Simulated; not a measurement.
# Ag2Nb2S4, PBE with spin-orbit coupling: a self-consistent calculation at fixed positions

Program: an electronic-structure code (development build), plane waves with its own PAW datasets. The cell is a known structure type with other elements put in, at an estimated volume. It was generated, and needn't be a real material.

## Input

Lengths are in Å, energies in eV and positions fractional. Keys for the starting density, mixing and convergence are left out.

```yaml
crystal:
  lattice:
    - [0.0, 6.185762, 0.0]
    - [-1.78568, 1.03096, 6.971372]
    - [1.78568, 1.03096, 6.971372]
  atoms:
    - { symbol: Ag, position: [0.422, 0.734, 0.734] }
    - { symbol: Ag, position: [0.922, 0.234, 0.234] }
    - { symbol: Nb, position: [0.0, 0.0, 0.0], spin: 1, spin_axis: [0.0, 1.0, 0.0] }
    - { symbol: Nb, position: [0.5, 0.5, 0.5], spin: 1, spin_axis: [0.0, 1.0, 0.0] }
    - { symbol: S, position: [0.36435, 0.90695, 0.90695] }
    - { symbol: S, position: [0.86435, 0.40695, 0.40695] }
    - { symbol: S, position: [0.13295, 0.60115, 0.60115] }
    - { symbol: S, position: [0.63295, 0.10115, 0.10115] }
kpoints:
  mp_grid: { grid: [3, 5, 5], shift: [0.5, 0.5, 0.5] }
magnetization:
  noncollinear: true
  spin_orbit: true
scf:
  occupations: { method: cold, width: 0.042 }
hamiltonian:
  pseudopotentials: { kind: paw_fr }
  xc: pbe
basis:
  ecutwfc: 420
```

## Result

- Free energy: -27905.1378 eV per cell, -3488.1422 eV per atom (its zero depends on the PAW datasets)
- Energy extrapolated to zero smearing: -27905.1383 eV per cell
- Valence electrons: 88
- k-points at the start of the run: 40
- Spin: spinor wavefunctions
- Total spin moment of the cell: about (0.0, 0.3, 0.0) μB

Electrons near each atom are the smooth valence density's integral over a sphere (radii in Å: Ag 1.40, Nb 1.40, S 1.32). The spheres may overlap, only waves up to 11 Å⁻¹ are summed, and the values aren't ionic charges. The spin moments are the program's own, under a smooth weight round each atom that overlaps its neighbours', so an atom can show some of a neighbour's spin and they needn't add up to the total.

| Atom | Electrons | Spin moment (x, y, z), μB |
|---|---|---|
| Ag 1 | 17.97 | 0.00, 0.01, 0.00 |
| Ag 2 | 17.97 | 0.00, 0.01, 0.00 |
| Nb 3 | 11.49 | 0.00, 0.07, 0.00 |
| Nb 4 | 11.49 | 0.00, 0.07, 0.00 |
| S 5 | 5.62 | 0.00, 0.01, 0.00 |
| S 6 | 5.62 | 0.00, 0.01, 0.00 |
| S 7 | 5.51 | 0.00, 0.01, 0.00 |
| S 8 | 5.51 | 0.00, 0.01, 0.00 |

Long-wave Fourier components of the smooth valence density, as the integral over the cell of the density times exp(-iG·r), in electrons:

| h k l | d, Å | Re | Im |
|---|---|---|---|
| 0 1 1 | 6.971 | -4.55 | -7.29 |
| 0 2 2 | 3.486 | 31.2 | 11.9 |
| 1 0 1 | 3.060 | 26.8 | -21.2 |
| 1 1 0 | 3.060 | 26.8 | -21.2 |
| 2 0 0 | 3.060 | 26.8 | 21.2 |
| 1 -1 0 | 2.966 | -6.15 | 22.8 |
| 1 0 -1 | 2.966 | -6.15 | 22.8 |
| 2 1 1 | 2.966 | -6.14 | -22.8 |
| 1 1 2 | 2.662 | 2.69 | 15.7 |
| 1 2 1 | 2.662 | 2.69 | 15.7 |
| 2 -1 -1 | 2.662 | 2.69 | -15.7 |
| 1 -2 -1 | 2.487 | 10.8 | -21.5 |
| 1 -1 -2 | 2.487 | 10.8 | -21.5 |
| 2 2 2 | 2.487 | 10.8 | 21.6 |

This state isn't known to be the ground state.
